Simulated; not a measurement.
# Na2O2C2N2, r2SCAN: a self-consistent calculation at fixed positions

Program: an electronic-structure code (development build), plane waves with its own PAW datasets. The cell is strained, with displaced atoms. It was generated, and needn't be a real material.

## Input

Lengths are in Å, energies in eV and positions fractional. Keys for the starting density, mixing and convergence are left out.

```yaml
crystal:
  lattice:
    - [2.379302, -4.895368, -2.979051]
    - [0.001133, 1.938551, -3.029909]
    - [4.294448, 3.40932, -0.032228]
  atoms:
    - { symbol: Na, position: [0.259836, 0.207646, 0.50394] }
    - { symbol: Na, position: [0.766665, 0.760966, 0.494988] }
    - { symbol: O, position: [0.47141, 0.613705, 0.762626] }
    - { symbol: O, position: [0.952272, 0.096308, 0.768326] }
    - { symbol: C, position: [0.500437, 0.478488, 0.998021] }
    - { symbol: C, position: [0.99195, 0.032458, 0.984787] }
    - { symbol: "N", position: [0.028765, 0.848447, 0.208941] }
    - { symbol: "N", position: [0.525039, 0.386451, 0.215946] }
kpoints:
  mp_grid: { grid: [3, 5, 4], shift: [0.0, 0.5, 0.0] }
magnetization:
  spin_polarized: false
scf:
  occupations: { method: fermi_dirac }
  lower_state_search: "off"
hamiltonian:
  pseudopotentials: { kind: paw }
  xc: r2scan
basis:
  ecutwfc: 500
```

## Result

- Free energy: -5388.9606 eV per cell, -673.6201 eV per atom (its zero depends on the PAW datasets)
- Energy extrapolated to zero smearing: -5388.9606 eV per cell
- Valence electrons: 48
- k-points at the start of the run: 31
- Spin: not polarised

Electrons near each atom are the smooth valence density's integral over a sphere (radii in Å: Na 1.40, O 0.95, C 1.06, N 1.02). The spheres may overlap, only waves up to 11 Å⁻¹ are summed, and the values aren't ionic charges.

| Atom | Electrons |
|---|---|
| Na 1 | 8.27 |
| Na 2 | 8.29 |
| O 3 | 6.07 |
| O 4 | 6.23 |
| C 5 | 5.98 |
| C 6 | 6.22 |
| N 7 | 5.44 |
| N 8 | 5.57 |

Long-wave Fourier components of the smooth valence density, as its integral over the cell times exp(-iG·r), in electrons:

| h k l | d, Å | Re | Im |
|---|---|---|---|
| 1 0 0 | 6.088 | 0.14 | 0.69 |
| 0 0 1 | 5.060 | -6.40 | 2.18 |
| 1 0 -1 | 4.320 | 0.33 | 0.19 |
| 1 0 1 | 3.570 | -0.28 | 0.22 |
| 0 1 1 | 3.398 | -1.66 | 0.40 |
| 0 1 0 | 3.379 | 1.95 | 0.48 |
| 1 -1 -1 | 3.077 | 5.51 | -0.13 |
| 2 0 0 | 3.044 | 5.76 | 4.22 |
| 1 1 0 | 3.014 | 4.78 | 0.46 |
| 1 -1 0 | 2.897 | 25.9 | -0.98 |
| 1 1 1 | 2.869 | 26.4 | 3.77 |
| 2 0 -1 | 2.862 | 25.2 | -3.78 |
| 0 0 2 | 2.530 | 2.56 | -1.07 |
| 1 0 -2 | 2.514 | 1.46 | -0.75 |

This state isn't known to be the ground state.
